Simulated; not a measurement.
# BaAlRhH, a composed functional: a self-consistent calculation at fixed positions

Program: an electronic-structure code (development build), plane waves with its own PAW datasets. The cell is a known structure type with other elements put in, at an estimated volume. It was generated, and needn't be a real material.

## Input

Lengths are in Å, energies in eV and positions fractional. Keys for the starting density, mixing and convergence are left out.

```yaml
crystal:
  lattice:
    - [2.132077, 3.692864, 0.0]
    - [-2.132077, 3.692864, 0.0]
    - [0.0, 0.0, 5.119195]
  atoms:
    - { symbol: Ba, position: [0.0, 0.0, 0.0] }
    - { symbol: Al, position: [0.66667, 0.66666, 0.5395] }
    - { symbol: Rh, position: [0.33333, 0.33334, 0.4551] }
    - { symbol: H, position: [0.66667, 0.66666, 0.8703] }
kpoints:
  mp_grid: { grid: [5, 5, 4], shift: [0.0, 0.0, 0.5] }
magnetization:
  spin_polarized: false
scf:
  occupations: { method: fermi_dirac }
  lower_state_search: "off"
hamiltonian:
  pseudopotentials: { kind: paw }
  xc: { exchange: r2scan, correlation: pbe }
basis:
  ecutwfc: 500
```

## Result

- Free energy: -12936.5608 eV per cell, -3234.1402 eV per atom (its zero depends on the PAW datasets)
- Energy extrapolated to zero smearing: -12936.5490 eV per cell
- Valence electrons: 31
- k-points at the start of the run: 14
- Spin: not polarised

Electrons near each atom are the smooth valence density's integral over a sphere (radii in Å: Ba 1.40, Al 1.40, Rh 1.40, H 0.66). The spheres may overlap, only waves up to 11 Å⁻¹ are summed, and the values aren't ionic charges.

| Atom | Electrons |
|---|---|
| Ba 1 | 7.39 |
| Al 2 | 2.35 |
| Rh 3 | 16.32 |
| H 4 | 0.72 |

Long-wave Fourier components of the smooth valence density, as its integral over the cell times exp(-iG·r), in electrons:

| h k l | d, Å | Re | Im |
|---|---|---|---|
| 0 0 1 | 5.119 | -8.48 | -2.93 |
| 0 1 0 | 3.693 | -2.45 | -9.24 |
| 1 0 0 | 3.693 | -2.45 | -9.24 |
| 1 1 0 | 3.693 | -2.45 | 9.24 |
| 0 1 1 | 2.995 | 5.38 | 10.2 |
| 0 1 -1 | 2.995 | 11.7 | 7.86 |
| 1 0 1 | 2.995 | 5.38 | 10.2 |
| 1 0 -1 | 2.995 | 11.7 | 7.86 |
| 1 1 1 | 2.995 | 11.7 | -7.86 |
| 1 1 -1 | 2.995 | 5.38 | -10.2 |
| 0 0 2 | 2.560 | 10.3 | 5.54 |
| 1 2 0 | 2.132 | 9.16 | 0.00 |
| 1 -1 0 | 2.132 | 9.16 | 0.00 |
| 2 1 0 | 2.132 | 9.16 | 0.00 |

This state isn't known to be the ground state.
